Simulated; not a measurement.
# CoO2H, r2SCAN: a self-consistent calculation at fixed positions

Program: an electronic-structure code (development build), plane waves with its own PAW datasets. The cell matches entry 9009885 of the Crystallography Open Database, at 0.984 times its volume per atom.

## Input

Lengths are in Å, energies in eV and positions fractional. Keys for the starting density, mixing and convergence are left out.

```yaml
crystal:
  lattice:
    - [1.41937717, 0.81947895, 4.42755162]
    - [-1.41937717, 0.81947895, 4.42755162]
    - [0.0, -1.6389579, 4.42755162]
  atoms:
    - { symbol: Co, position: [0.0, 0.0, 0.0] }
    - { symbol: O, position: [0.4051, 0.4051, 0.4051] }
    - { symbol: O, position: [0.5949, 0.5949, 0.5949] }
    - { symbol: H, position: [0.5, 0.5, 0.5] }
kpoints:
  mp_grid: { grid: [7, 7, 7], shift: [0.5, 0.5, 0.5] }
magnetization:
  spin_polarized: false
scf:
  occupations: { method: gaussian, width: 0.0115 }
  lower_state_search: "off"
hamiltonian:
  pseudopotentials: { kind: paw }
  xc: r2scan
basis:
  ecutwfc: 500
```

## Result

- Free energy: -6284.3574 eV per cell, -1571.0893 eV per atom (its zero depends on the PAW datasets)
- Energy extrapolated to zero smearing: -6284.3574 eV per cell
- Valence electrons: 30
- k-points at the start of the run: 44
- Spin: not polarised

Electrons near each atom are the smooth valence density's integral over a sphere (radii in Å: Co 1.39, O 0.95, H 0.66). The spheres may overlap, only waves up to 11 Å⁻¹ are summed, and the values aren't ionic charges.

| Atom | Electrons |
|---|---|
| Co 1 | 18.02 |
| O 2 | 5.82 |
| O 3 | 5.82 |
| H 4 | 0.72 |

Long-wave Fourier components of the smooth valence density, as its integral over the cell times exp(-iG·r), in electrons:

| h k l | d, Å | Re | Im |
|---|---|---|---|
| 1 1 1 | 4.428 | 16.0 | 0.00 |
| 1 0 0 | 2.417 | 4.40 | 0.00 |
| 0 0 1 | 2.417 | 4.40 | 0.00 |
| 0 1 0 | 2.417 | 4.40 | 0.00 |
| 1 0 1 | 2.305 | 13.7 | 0.00 |
| 1 1 0 | 2.305 | 13.7 | 0.00 |
| 0 1 1 | 2.305 | 13.7 | 0.00 |
| 2 2 2 | 2.214 | 4.45 | 0.00 |
| 2 1 1 | 1.976 | 5.46 | 0.00 |
| 1 1 2 | 1.976 | 5.46 | 0.00 |
| 1 2 1 | 1.976 | 5.46 | 0.00 |
| 2 1 2 | 1.804 | 13.5 | 0.00 |
| 2 2 1 | 1.804 | 13.5 | 0.00 |
| 1 2 2 | 1.804 | 13.5 | 0.00 |

This state isn't known to be the ground state.
